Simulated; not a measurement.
# Gd3Pd7P4, PBE: a self-consistent calculation at fixed positions

Program: an electronic-structure code (development build), plane waves with its own PAW datasets. The cell is strained, with displaced atoms. It was generated, and needn't be a real material.

## Input

Lengths are in Å, energies in eV and positions fractional. Keys for the starting density, mixing and convergence are left out.

```yaml
crystal:
  lattice:
    - [0.064605, 3.88573, -0.172596]
    - [7.427015, -1.818889, 0.188716]
    - [-2.183976, 2.23603, -7.643361]
  atoms:
    - { symbol: Gd, position: [0.697458, 0.672093, 0.316028] }
    - { symbol: Gd, position: [0.30222, 0.312247, 0.665418] }
    - { symbol: Gd, position: [0.025732, 0.005722, 0.995752] }
    - { symbol: Pd, position: [0.509997, 0.272314, 0.261318] }
    - { symbol: Pd, position: [0.491245, 0.721949, 0.746462] }
    - { symbol: Pd, position: [0.320971, 0.967168, 0.353143] }
    - { symbol: Pd, position: [0.682696, 0.024105, 0.644449] }
    - { symbol: Pd, position: [0.171125, 0.422688, 0.071377] }
    - { symbol: Pd, position: [0.827029, 0.580549, 0.906597] }
    - { symbol: Pd, position: [0.005169, 0.496459, 0.483765] }
    - { symbol: P, position: [0.321325, 0.760603, 0.065985] }
    - { symbol: P, position: [0.656411, 0.281493, 0.944689] }
    - { symbol: P, position: [0.133324, 0.809898, 0.602686] }
    - { symbol: P, position: [0.899255, 0.177244, 0.376255] }
kpoints:
  mp_grid: { grid: [5, 3, 3], shift: [0.5, 0.0, 0.5] }
magnetization:
  spin_polarized: false
scf:
  occupations: { method: fermi_dirac }
  lower_state_search: "off"
hamiltonian:
  pseudopotentials: { kind: paw }
  xc: pbe
basis:
  ecutwfc: 420
```

## Result

- Free energy: -79819.3755 eV per cell, -5701.3840 eV per atom (its zero depends on the PAW datasets)
- Energy extrapolated to zero smearing: -79818.1134 eV per cell
- Valence electrons: 200
- k-points at the start of the run: 23
- Spin: not polarised

Electrons near each atom are the smooth valence density's integral over a sphere (radii in Å: Gd 1.40, Pd 1.40, P 1.39). The spheres may overlap, only waves up to 11 Å⁻¹ are summed, and the values aren't ionic charges.

| Atom | Electrons |
|---|---|
| Gd 1 | 16.09 |
| Gd 2 | 16.05 |
| Gd 3 | 16.00 |
| Pd 4 | 17.71 |
| Pd 5 | 17.64 |
| Pd 6 | 17.67 |
| Pd 7 | 17.56 |
| Pd 8 | 17.76 |
| Pd 9 | 17.65 |
| Pd 10 | 17.71 |
| P 11 | 5.01 |
| P 12 | 5.21 |
| P 13 | 5.11 |
| P 14 | 5.20 |

Long-wave Fourier components of the smooth valence density, as its integral over the cell times exp(-iG·r), in electrons:

| h k l | d, Å | Re | Im |
|---|---|---|---|
| 0 0 1 | 7.504 | -6.63 | -0.92 |
| 0 1 0 | 7.120 | -13.1 | -0.30 |
| 0 1 -1 | 6.159 | 2.64 | 0.45 |
| 0 1 1 | 4.536 | -19.5 | 1.68 |
| 0 1 -2 | 3.820 | 13.9 | 0.63 |
| 0 0 2 | 3.752 | -4.40 | 4.67 |
| 1 -1 1 | 3.719 | -7.80 | 1.02 |
| 1 0 1 | 3.683 | 8.24 | -1.40 |
| 1 0 0 | 3.670 | -6.55 | -2.68 |
| 0 2 -1 | 3.666 | -4.54 | -0.04 |
| 0 2 0 | 3.560 | 15.9 | -0.62 |
| 1 -1 0 | 3.451 | 4.80 | -1.95 |
| 1 -1 2 | 3.225 | 27.0 | -0.78 |
| 1 1 0 | 3.101 | -30.8 | -3.14 |

This state isn't known to be the ground state.
